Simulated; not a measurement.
# Ca2I2O8, a composed functional: a self-consistent calculation at fixed positions

Program: an electronic-structure code (development build), plane waves with its own PAW datasets. The cell is a known structure type with other elements put in, at an estimated volume. It was generated, and needn't be a real material.

## Input

Lengths are in Å, energies in eV and positions fractional. Keys for the starting density, mixing and convergence are left out.

```yaml
crystal:
  lattice:
    - [0.0, 5.819453, 0.0]
    - [5.819453, 0.0, 0.0]
    - [2.909726, 2.909726, -6.366071]
  atoms:
    - { symbol: Ca, position: [0.875, 0.625, 0.75] }
    - { symbol: Ca, position: [0.125, 0.375, 0.25] }
    - { symbol: I, position: [0.375, 0.125, 0.75] }
    - { symbol: I, position: [0.625, 0.875, 0.25] }
    - { symbol: O, position: [0.70276, 0.35746, 0.5812] }
    - { symbol: O, position: [0.85746, 0.71604, 0.0812] }
    - { symbol: O, position: [0.21604, 0.06134, 0.5812] }
    - { symbol: O, position: [0.56134, 0.20276, 0.0812] }
    - { symbol: O, position: [0.29724, 0.64254, 0.4188] }
    - { symbol: O, position: [0.14254, 0.28396, 0.9188] }
    - { symbol: O, position: [0.78396, 0.93866, 0.4188] }
    - { symbol: O, position: [0.43866, 0.79724, 0.9188] }
kpoints:
  mp_grid: { grid: [4, 4, 3], shift: [0.5, 0.5, 0.5] }
magnetization:
  spin_polarized: false
scf:
  occupations: { method: cold, width: 0.2338 }
  lower_state_search: "off"
hamiltonian:
  pseudopotentials: { kind: paw }
  xc: { exchange: pbe, correlation: none }
basis:
  ecutwfc: 420
```

## Result

- Free energy: -22931.3994 eV per cell, -1910.9500 eV per atom (its zero depends on the PAW datasets)
- Energy extrapolated to zero smearing: -22931.3717 eV per cell
- Valence electrons: 102
- k-points at the start of the run: 24
- Spin: not polarised

Electrons near each atom are the smooth valence density's integral over a sphere (radii in Å: Ca 1.40, I 1.40, O 0.95). The spheres may overlap, only waves up to 11 Å⁻¹ are summed, and the values aren't ionic charges.

| Atom | Electrons |
|---|---|
| Ca 1 | 8.19 |
| Ca 2 | 8.19 |
| I 3 | 15.30 |
| I 4 | 15.30 |
| O 5 | 5.56 |
| O 6 | 5.56 |
| O 7 | 5.56 |
| O 8 | 5.56 |
| O 9 | 5.56 |
| O 10 | 5.56 |
| O 11 | 5.56 |
| O 12 | 5.56 |

Long-wave Fourier components of the smooth valence density, as its integral over the cell times exp(-iG·r), in electrons:

| h k l | d, Å | Re | Im |
|---|---|---|---|
| 0 1 0 | 5.293 | 12.5 | 0.00 |
| 1 0 0 | 5.293 | -12.5 | 0.00 |
| 0 1 1 | 5.293 | 12.5 | 0.00 |
| 1 0 1 | 5.293 | 12.5 | 0.00 |
| 1 1 0 | 3.456 | -34.4 | 0.00 |
| 1 -1 1 | 3.456 | 34.4 | 0.00 |
| 1 -1 -1 | 3.456 | -34.4 | 0.00 |
| 1 1 2 | 3.456 | 34.4 | 0.00 |
| 0 1 -1 | 3.429 | -14.0 | 0.00 |
| 1 0 -1 | 3.429 | -14.0 | 0.00 |
| 0 1 2 | 3.429 | -14.0 | 0.00 |
| 1 0 2 | 3.429 | 14.0 | 0.00 |
| 0 0 2 | 3.183 | -12.8 | 0.00 |
| 0 2 1 | 2.910 | 7.56 | 0.00 |

This state isn't known to be the ground state.
